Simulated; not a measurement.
# Ge2Yb4, r2SCAN +U: a self-consistent calculation at fixed positions

Program: an electronic-structure code (development build), plane waves with its own PAW datasets. The cell is a known structure type with other elements put in, at an estimated volume. It was generated, and needn't be a real material.

## Input

Lengths are in Å, energies in eV and positions fractional. Keys for the starting density, mixing and convergence are left out.

```yaml
crystal:
  lattice:
    - [2.726424, 4.722304, 0.0]
    - [-2.726424, 4.722304, 0.0]
    - [0.0, 0.0, 7.100486]
  atoms:
    - { symbol: Ge, position: [0.3333, 0.3334, 0.276] }
    - { symbol: Ge, position: [0.6666, 0.6667, 0.776] }
    - { symbol: Yb, position: [0.0, 0.0, 0.028] }
    - { symbol: Yb, position: [0.0, 0.0, 0.528] }
    - { symbol: Yb, position: [0.3333, 0.3334, 0.796] }
    - { symbol: Yb, position: [0.6666, 0.6667, 0.296] }
kpoints:
  mp_grid: { grid: [4, 4, 3], shift: [0.0, 0.0, 0.0] }
magnetization:
  spin_polarized: false
scf:
  occupations: { method: fermi_dirac }
hamiltonian:
  pseudopotentials: { kind: paw }
  xc: r2scan
  hubbard:
    projectors: all-electron-ortho-atomic
    sites: [{ species: Yb, l: f, u_eff: 2.47 }]
basis:
  ecutwfc: 500
```

## Result

- Free energy: -63831.6968 eV per cell, -10638.6161 eV per atom (its zero depends on the PAW datasets)
- Energy extrapolated to zero smearing: -63831.6553 eV per cell
- Valence electrons: 124
- k-points at the start of the run: 17
- Spin: not polarised

Electrons near each atom are the smooth valence density's integral over a sphere (radii in Å: Ge 1.40, Yb 1.40). The spheres may overlap, only waves up to 11 Å⁻¹ are summed, and the values aren't ionic charges.

| Atom | Electrons |
|---|---|
| Ge 1 | 12.79 |
| Ge 2 | 12.79 |
| Yb 3 | 22.01 |
| Yb 4 | 22.01 |
| Yb 5 | 22.03 |
| Yb 6 | 22.03 |

Eigenvalues of the Hubbard occupation matrices (for one spin):

- Yb 3 4f: 0.99 0.99 0.99 0.99 1.00 1.00 1.00
- Yb 4 4f: 0.99 0.99 0.99 0.99 1.00 1.00 1.00
- Yb 5 4f: 0.98 0.99 0.99 0.99 0.99 0.99 1.00
- Yb 6 4f: 0.98 0.99 0.99 0.99 0.99 0.99 1.00

Long-wave Fourier components of the smooth valence density, as its integral over the cell times exp(-iG·r), in electrons:

| h k l | d, Å | Re | Im |
|---|---|---|---|
| 0 1 0 | 4.722 | 8.07 | 0.01 |
| 1 0 0 | 4.722 | 8.07 | -0.01 |
| 1 1 0 | 4.722 | 8.09 | 0.00 |
| 0 1 1 | 3.932 | 12.1 | -6.13 |
| 0 1 -1 | 3.932 | -12.1 | -6.12 |
| 1 0 1 | 3.932 | 12.1 | -6.12 |
| 1 0 -1 | 3.932 | -12.1 | -6.13 |
| 1 1 1 | 3.932 | -12.1 | 6.13 |
| 1 1 -1 | 3.932 | 12.1 | 6.13 |
| 0 0 2 | 3.550 | -16.6 | 14.1 |
| 0 1 2 | 2.838 | 52.1 | -22.7 |
| 0 1 -2 | 2.838 | 52.1 | 22.7 |
| 1 0 2 | 2.838 | 52.1 | -22.7 |
| 1 0 -2 | 2.838 | 52.1 | 22.7 |

This state isn't known to be the ground state.
